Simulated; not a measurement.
# Ga4Ru4, a composed functional: a self-consistent calculation at fixed positions

Program: an electronic-structure code (development build), plane waves with its own PAW datasets. The cell is a known structure type with other elements put in, at an estimated volume. It was generated, and needn't be a real material.

## Input

Lengths are in Å, energies in eV and positions fractional. Keys for the starting density, mixing and convergence are left out.

```yaml
crystal:
  lattice:
    - [4.86804561, 0.0, 0.0]
    - [0.0, 4.86804561, 0.0]
    - [0.0, 0.0, 4.86804561]
  atoms:
    - { symbol: Ga, position: [0.84, 0.84, 0.84] }
    - { symbol: Ga, position: [0.66, 0.16, 0.34] }
    - { symbol: Ga, position: [0.34, 0.66, 0.16] }
    - { symbol: Ga, position: [0.16, 0.34, 0.66] }
    - { symbol: Ru, position: [0.14, 0.14, 0.14] }
    - { symbol: Ru, position: [0.36, 0.86, 0.64] }
    - { symbol: Ru, position: [0.64, 0.36, 0.86] }
    - { symbol: Ru, position: [0.86, 0.64, 0.36] }
kpoints:
  mp_grid: { grid: [4, 4, 4], shift: [0.0, 0.0, 0.0] }
magnetization:
  spin_polarized: false
scf:
  occupations: { method: fermi_dirac, width: 0.0566 }
  lower_state_search: "off"
hamiltonian:
  pseudopotentials: { kind: paw }
  xc: { exchange: pbe, correlation: vwn5 }
basis:
  ecutwfc: 420
```

## Result

- Free energy: -38984.1627 eV per cell, -4873.0203 eV per atom (its zero depends on the PAW datasets)
- Energy extrapolated to zero smearing: -38984.1322 eV per cell
- Valence electrons: 116
- k-points at the start of the run: 11
- Spin: not polarised

Electrons near each atom are the smooth valence density's integral over a sphere (radii in Å: Ga 1.40, Ru 1.40). The spheres may overlap, only waves up to 11 Å⁻¹ are summed, and the values aren't ionic charges.

| Atom | Electrons |
|---|---|
| Ga 1 | 12.44 |
| Ga 2 | 12.44 |
| Ga 3 | 12.44 |
| Ga 4 | 12.44 |
| Ru 5 | 15.28 |
| Ru 6 | 15.28 |
| Ru 7 | 15.28 |
| Ru 8 | 15.28 |

Long-wave Fourier components of the smooth valence density, as the integral over the cell of the density times exp(-iG·r), in electrons:

| h k l | d, Å | Re | Im |
|---|---|---|---|
| 0 1 1 | 3.442 | 0.00 | -3.71 |
| 0 1 -1 | 3.442 | 0.00 | -3.71 |
| 1 0 1 | 3.442 | 0.00 | -3.71 |
| 1 0 -1 | 3.442 | 0.00 | 3.71 |
| 1 1 0 | 3.442 | 0.00 | -3.71 |
| 1 -1 0 | 3.442 | 0.00 | -3.71 |
| 1 1 1 | 2.811 | 14.9 | -4.49 |
| 1 1 -1 | 2.811 | 14.9 | 4.49 |
| 1 -1 1 | 2.811 | 14.9 | 4.49 |
| 1 -1 -1 | 2.811 | 14.9 | -4.49 |
| 0 0 2 | 2.434 | -19.4 | 0.00 |
| 0 2 0 | 2.434 | -19.4 | 0.00 |
| 2 0 0 | 2.434 | -19.4 | 0.00 |
| 0 1 2 | 2.177 | 0.00 | -2.20 |

This state isn't known to be the ground state.
